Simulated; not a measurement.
# GaCe3, PBE: a self-consistent calculation at fixed positions

Program: an electronic-structure code (development build), plane waves with its own PAW datasets. The cell is strained, with displaced atoms. It was generated, and needn't be a real material.

## Input

Lengths are in Å, energies in eV and positions fractional. Keys for the starting density, mixing and convergence are left out.

```yaml
crystal:
  lattice:
    - [5.048254, 0.012167, 0.008296]
    - [0.012167, 5.072488, -0.005836]
    - [0.008296, -0.005836, 5.032659]
  atoms:
    - { symbol: Ga, position: [0.017007, 0.95219, 0.974075] }
    - { symbol: Ce, position: [0.046479, 0.504381, 0.543583] }
    - { symbol: Ce, position: [0.444395, 0.035867, 0.513723] }
    - { symbol: Ce, position: [0.536675, 0.496031, 0.928896] }
kpoints:
  mp_grid: { grid: [4, 4, 4], shift: [0.5, 0.5, 0.0] }
magnetization:
  spin_polarized: false
scf:
  occupations: { method: fermi_dirac }
  lower_state_search: "off"
hamiltonian:
  pseudopotentials: { kind: paw }
  xc: pbe
basis:
  ecutwfc: 420
```

## Result

- Free energy: -23509.7720 eV per cell, -5877.4430 eV per atom (its zero depends on the PAW datasets)
- Energy extrapolated to zero smearing: -23509.4641 eV per cell
- Valence electrons: 49
- k-points at the start of the run: 32
- Spin: not polarised

Electrons near each atom are the smooth valence density's integral over a sphere (radii in Å: Ga 1.40, Ce 1.40). The spheres may overlap, only waves up to 11 Å⁻¹ are summed, and the values aren't ionic charges.

| Atom | Electrons |
|---|---|
| Ga 1 | 11.83 |
| Ce 2 | 9.45 |
| Ce 3 | 9.42 |
| Ce 4 | 9.41 |

Long-wave Fourier components of the smooth valence density, as its integral over the cell times exp(-iG·r), in electrons:

| h k l | d, Å | Re | Im |
|---|---|---|---|
| 0 1 0 | 5.072 | 2.24 | 1.49 |
| 1 0 0 | 5.048 | 3.29 | -4.60 |
| 0 0 1 | 5.033 | 2.34 | 8.47 |
| 1 1 0 | 3.587 | 4.11 | 1.89 |
| 0 1 -1 | 3.577 | 4.42 | 6.13 |
| 1 0 1 | 3.570 | 5.01 | 3.96 |
| 1 -1 0 | 3.570 | 4.31 | -7.07 |
| 0 1 1 | 3.568 | 3.76 | 1.80 |
| 1 0 -1 | 3.558 | 4.49 | 3.68 |
| 1 1 1 | 2.922 | 20.4 | 1.88 |
| 1 1 -1 | 2.920 | 20.8 | -1.68 |
| 1 -1 1 | 2.917 | 20.4 | -1.51 |
| 1 -1 -1 | 2.906 | 18.3 | -4.91 |
| 0 2 0 | 2.536 | 16.1 | 3.25 |

This state isn't known to be the ground state.
